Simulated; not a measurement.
# Zn2AuCu, PBE: a self-consistent calculation at fixed positions

Program: an electronic-structure code (development build), plane waves with its own PAW datasets. The cell is strained, with displaced atoms. It was generated, and needn't be a real material.

## Input

Lengths are in Å, energies in eV and positions fractional. Keys for the starting density, mixing and convergence are left out.

```yaml
crystal:
  lattice:
    - [0.00196, 2.972371, 3.007222]
    - [3.021874, -0.006109, 3.015292]
    - [3.025853, 2.984419, -0.010088]
  atoms:
    - { symbol: Zn, position: [0.19537, 0.188344, 0.25652] }
    - { symbol: Zn, position: [0.764087, 0.787179, 0.719621] }
    - { symbol: Au, position: [0.023726, 0.926806, 0.097241] }
    - { symbol: Cu, position: [0.469825, 0.504599, 0.574874] }
kpoints:
  mp_grid: { grid: [5, 5, 5], shift: [0.5, 0.0, 0.0] }
magnetization:
  spin_polarized: false
scf:
  occupations: { method: fermi_dirac }
  lower_state_search: "off"
hamiltonian:
  pseudopotentials: { kind: paw }
  xc: pbe
basis:
  ecutwfc: 420
```

## Result

- Free energy: -26410.4265 eV per cell, -6602.6066 eV per atom (its zero depends on the PAW datasets)
- Energy extrapolated to zero smearing: -26410.4064 eV per cell
- Valence electrons: 62
- k-points at the start of the run: 63
- Spin: not polarised

Electrons near each atom are the smooth valence density's integral over a sphere (radii in Å: Zn 1.40, Au 1.40, Cu 1.40). The spheres may overlap, only waves up to 11 Å⁻¹ are summed, and the values aren't ionic charges.

| Atom | Electrons |
|---|---|
| Zn 1 | 12.21 |
| Zn 2 | 11.94 |
| Au 3 | 18.43 |
| Cu 4 | 18.77 |

Long-wave Fourier components of the smooth valence density, as its integral over the cell times exp(-iG·r), in electrons:

| h k l | d, Å | Re | Im |
|---|---|---|---|
| 0 0 1 | 3.482 | -5.14 | -0.70 |
| 0 1 0 | 3.476 | 1.83 | 6.70 |
| 1 1 1 | 3.466 | -9.17 | -1.20 |
| 1 0 0 | 3.463 | 1.64 | -4.37 |
| 0 1 1 | 3.023 | 8.06 | -11.4 |
| 1 1 0 | 3.016 | 11.3 | 2.97 |
| 1 0 1 | 2.981 | 5.99 | -15.5 |
| 1 0 -1 | 2.136 | 29.0 | 11.5 |
| 1 2 1 | 2.135 | 28.3 | 0.73 |
| 0 1 -1 | 2.127 | 26.6 | 11.9 |
| 1 1 2 | 2.125 | 25.1 | -10.0 |
| 1 -1 0 | 2.121 | 31.1 | -1.15 |
| 2 1 1 | 2.114 | 28.5 | -0.50 |
| 0 1 2 | 1.823 | -2.57 | 4.38 |

This state isn't known to be the ground state.
